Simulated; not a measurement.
# F6Rb2KCr, PBEsol +U: a self-consistent calculation at fixed positions

Program: an electronic-structure code (development build), plane waves with its own PAW datasets. The cell is a slab in vacuum. It was generated, and needn't be a real material.

## Input

Lengths are in Å, energies in eV and positions fractional. Keys for the starting density, mixing and convergence are left out.

```yaml
crystal:
  lattice:
    - [6.042642, 0.0, 0.0]
    - [2.982332, -5.285093, 0.0]
    - [0.0, 0.0, 20.93050756]
  atoms:
    - { symbol: F, position: [0.475343, 0.479677, 0.54739483] }
    - { symbol: F, position: [0.256682, 0.790521, 0.40610578] }
    - { symbol: F, position: [0.805811, 0.822202, 0.41302042] }
    - { symbol: F, position: [0.002284, 0.458214, 0.5520321] }
    - { symbol: F, position: [0.794618, 0.252718, 0.42820688] }
    - { symbol: F, position: [0.455635, 0.998645, 0.55400054] }
    - { symbol: Rb, position: [0.270168, 0.286363, 0.42678831] }
    - { symbol: Rb, position: [0.991029, 0.948714, 0.54030658] }
    - { symbol: K, position: [0.651708, 0.621823, 0.48817184] }
    - { symbol: Cr, position: [0.283642, 0.288557, 0.59389423], spin: 3.0 }
kpoints:
  mp_grid: { grid: [4, 4, 1], shift: [0.5, 0.0, 0.0] }
magnetization:
  spin_polarized: true
scf:
  occupations: { method: fermi_dirac }
hamiltonian:
  pseudopotentials: { kind: paw }
  xc: pbesol
  hubbard:
    projectors: all-electron-ortho-atomic
    sites: [{ species: Cr, l: d, u: 6.72, j: 0.71 }]
efield:
  axis: 3
  dipole_correction: true
basis:
  ecutwfc: 420
```

## Result

- Free energy: -16100.4043 eV per cell, -1610.0404 eV per atom (its zero depends on the PAW datasets)
- Energy extrapolated to zero smearing: -16100.3287 eV per cell
- Valence electrons: 83
- k-points at the start of the run: 8
- Spin: collinear
- Total spin moment of the cell: about 3.0 μB

Electrons near each atom are the smooth valence density's integral over a sphere (radii in Å: F 0.96, Rb 1.40, K 1.40, Cr 1.40). The spheres may overlap, only waves up to 11 Å⁻¹ are summed, and the values aren't ionic charges. The spin moments are the program's own, from other spheres that don't overlap.

| Atom | Electrons | Spin moment, μB |
|---|---|---|
| F 1 | 6.69 | 0.01 |
| F 2 | 6.49 | -0.40 |
| F 3 | 6.51 | -0.39 |
| F 4 | 6.79 | 0.00 |
| F 5 | 6.56 | -0.27 |
| F 6 | 6.76 | 0.00 |
| Rb 7 | 7.44 | 0.00 |
| Rb 8 | 7.45 | 0.00 |
| K 9 | 8.16 | -0.01 |
| Cr 10 | 14.07 | 2.66 |

Eigenvalues of the Hubbard occupation matrices (spin up; spin down):

- Cr 10 3d: 0.18 0.94 0.98 0.99 0.99; 0.03 0.05 0.05 0.09 0.14

Long-wave Fourier components of the smooth valence density, as its integral over the cell times exp(-iG·r), in electrons:

| h k l | d, Å | Re | Im |
|---|---|---|---|
| 0 0 1 | 20.930 | -74.7 | 1.13 |
| 0 0 2 | 10.465 | 52.4 | -2.69 |
| 0 0 3 | 6.977 | -23.3 | 5.00 |
| 0 1 0 | 5.285 | -5.13 | -7.57 |
| 1 0 0 | 5.263 | -3.34 | -8.76 |
| 0 0 4 | 5.233 | -4.21 | -8.02 |
| 1 1 0 | 5.229 | -9.77 | 1.95 |
| 0 1 1 | 5.124 | 13.0 | 3.02 |
| 0 1 -1 | 5.124 | -2.76 | 9.34 |
| 1 0 1 | 5.104 | 10.3 | 3.56 |
| 1 0 -1 | 5.104 | -3.89 | 9.20 |
| 1 1 1 | 5.073 | 6.41 | -8.46 |
| 1 1 -1 | 5.073 | 9.85 | 6.95 |
| 0 1 2 | 4.718 | -17.5 | 2.66 |

This state isn't known to be the ground state.
